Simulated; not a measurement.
# Co2Cu4O6, PBE +U: a self-consistent calculation at fixed positions

Program: an electronic-structure code (development build), plane waves with its own PAW datasets. The cell is strained, with displaced atoms. It was generated, and needn't be a real material.

## Input

Lengths are in Å, energies in eV and positions fractional. Keys for the starting density, mixing and convergence are left out.

```yaml
crystal:
  lattice:
    - [9.657623, 0.06572, -0.022875]
    - [0.027802, 4.054189, 0.026082]
    - [-0.007775, 0.020957, 3.24777]
  atoms:
    - { symbol: Co, position: [0.243537, 0.248031, 0.335504], spin: 3.0 }
    - { symbol: Co, position: [0.750636, 0.744566, 0.647545], spin: 3.0 }
    - { symbol: Cu, position: [0.084631, 0.760458, 0.795872], spin: 1.0 }
    - { symbol: Cu, position: [0.422032, 0.742164, 0.796597], spin: 1.0 }
    - { symbol: Cu, position: [0.583876, 0.24419, 0.20116], spin: 1.0 }
    - { symbol: Cu, position: [0.913688, 0.265939, 0.192038], spin: 1.0 }
    - { symbol: O, position: [0.244473, 0.761131, 0.442447], spin: 0.0 }
    - { symbol: O, position: [0.747466, 0.264023, 0.555391], spin: 0.0 }
    - { symbol: O, position: [0.092732, 0.260442, 0.889879], spin: 0.0 }
    - { symbol: O, position: [0.410043, 0.262988, 0.868099], spin: 0.0 }
    - { symbol: O, position: [0.578244, 0.747597, 0.142221], spin: 0.0 }
    - { symbol: O, position: [0.908705, 0.745079, 0.145348], spin: 0.0 }
kpoints:
  mp_grid: { grid: [2, 5, 6], shift: [0.5, 0.0, 0.5] }
magnetization:
  spin_polarized: true
scf:
  occupations: { method: fermi_dirac }
  lower_state_search: full
hamiltonian:
  pseudopotentials: { kind: paw }
  xc: pbe
  hubbard:
    projectors: all-electron-ortho-atomic
    sites:
      - { species: Co, l: d, u_eff: 2.01 }
      - { species: Cu, l: d, u_eff: 6.63 }
      - { species: O, l: p, u_eff: 6.55 }
basis:
  ecutwfc: 420
```

## Result

- Free energy: -40130.1146 eV per cell, -3344.1762 eV per atom (its zero depends on the PAW datasets)
- Energy extrapolated to zero smearing: -40130.1067 eV per cell
- Valence electrons: 146
- k-points at the start of the run: 30
- Spin: collinear
- Total spin moment of the cell: about 0.0 μB

Electrons near each atom are the smooth valence density's integral over a sphere (radii in Å: Co 1.39, Cu 1.40, O 0.95). The spheres may overlap, only waves up to 11 Å⁻¹ are summed, and the values aren't ionic charges. The spin moments are the program's own, from other spheres that don't overlap.

| Atom | Electrons | Spin moment, μB |
|---|---|---|
| Co 1 | 16.28 | 2.59 |
| Co 2 | 16.19 | -2.56 |
| Cu 3 | 18.63 | 0.76 |
| Cu 4 | 18.76 | 0.76 |
| Cu 5 | 18.69 | -0.77 |
| Cu 6 | 18.67 | -0.75 |
| O 7 | 5.78 | 0.18 |
| O 8 | 5.79 | -0.16 |
| O 9 | 5.77 | 0.10 |
| O 10 | 5.75 | 0.09 |
| O 11 | 5.78 | -0.09 |
| O 12 | 5.76 | -0.12 |

Long-wave Fourier components of the smooth valence density, as the integral over the cell of the density times exp(-iG·r), in electrons:

| h k l | d, Å | Re | Im |
|---|---|---|---|
| 1 0 0 | 9.657 | 0.01 | 0.33 |
| 2 0 0 | 4.828 | 3.04 | -1.75 |
| 0 1 0 | 4.054 | -2.18 | 0.06 |
| 1 1 0 | 3.756 | 3.20 | -2.39 |
| 1 -1 0 | 3.720 | -3.67 | -1.28 |
| 0 0 1 | 3.248 | 7.83 | -1.34 |
| 3 0 0 | 3.219 | -5.94 | -0.03 |
| 2 1 0 | 3.126 | -0.98 | -1.52 |
| 2 -1 0 | 3.084 | 0.21 | -5.19 |
| 1 0 -1 | 3.083 | -10.4 | -0.35 |
| 1 0 1 | 3.074 | 10.9 | -1.78 |
| 2 0 -1 | 2.701 | 34.7 | 0.02 |
| 2 0 1 | 2.689 | 33.8 | 2.34 |
| 0 1 1 | 2.551 | -55.2 | -2.86 |

This state isn't known to be the ground state.
